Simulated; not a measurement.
# Au2Na4, HSE06: a self-consistent calculation at fixed positions

Program: an electronic-structure code (development build), plane waves with its own PAW datasets. The cell is strained, with displaced atoms. It was generated, and needn't be a real material.

## Input

Lengths are in Å, energies in eV and positions fractional. Keys for the starting density, mixing and convergence are left out.

```yaml
crystal:
  lattice:
    - [0.033218, 0.018744, 5.652884]
    - [3.79156, -3.700645, 2.836163]
    - [3.814716, 3.75702, -2.791545]
  atoms:
    - { symbol: Au, position: [0.218436, 0.006276, 0.040126] }
    - { symbol: Au, position: [0.74929, 0.987691, 0.022648] }
    - { symbol: Na, position: [0.626471, 0.51676, 0.821368] }
    - { symbol: Na, position: [0.182784, 0.177621, 0.506523] }
    - { symbol: Na, position: [0.348292, 0.542375, 0.18583] }
    - { symbol: Na, position: [0.841584, 0.821779, 0.551464] }
kpoints:
  mp_grid: { grid: [3, 2, 2], shift: [0, 0, 0] }
magnetization:
  spin_polarized: false
scf:
  occupations: { method: fermi_dirac }
hamiltonian:
  pseudopotentials: { kind: paw }
  xc: hse06
basis:
  ecutwfc: 420
```

## Result

The hybrid ran on the mesh above. Its free energy and density were then corrected to a 4×4×4 mesh, by adding the change that a PBE run showed between the two meshes.

- Free energy: -32251.7450 eV per cell, -5375.2908 eV per atom (its zero depends on the PAW datasets)
- Valence electrons: 74
- k-points at the start of the run: 8
- Spin: not polarised

Electrons near each atom are the smooth valence density's integral over a sphere (radii in Å: Au 1.40, Na 1.40). The spheres may overlap, only waves up to 11 Å⁻¹ are summed, and the values aren't ionic charges.

| Atom | Electrons |
|---|---|
| Au 1 | 17.83 |
| Au 2 | 17.81 |
| Na 3 | 8.25 |
| Na 4 | 8.27 |
| Na 5 | 8.30 |
| Na 6 | 8.26 |

Long-wave Fourier components of the smooth valence density, as its integral over the cell times exp(-iG·r), in electrons:

| h k l | d, Å | Re | Im |
|---|---|---|---|
| 0 0 1 | 5.372 | 23.1 | -3.71 |
| 0 1 0 | 5.292 | 23.9 | 3.55 |
| 1 1 0 | 4.562 | 2.96 | -0.34 |
| 1 0 0 | 4.523 | 0.46 | -1.03 |
| 1 0 -1 | 4.512 | 5.69 | 1.47 |
| 1 1 -1 | 4.495 | 7.67 | 2.47 |
| 0 1 1 | 3.803 | 14.6 | -2.43 |
| 0 1 -1 | 3.738 | 15.8 | 6.28 |
| 1 1 1 | 2.937 | 17.8 | -3.11 |
| 1 0 1 | 2.912 | -19.3 | 1.19 |
| 1 2 0 | 2.904 | -22.8 | 3.73 |
| 1 0 -2 | 2.903 | 19.9 | 4.66 |
| 1 -1 -1 | 2.885 | -14.7 | -1.93 |
| 1 1 -2 | 2.883 | -19.9 | -0.45 |

This state isn't known to be the ground state.
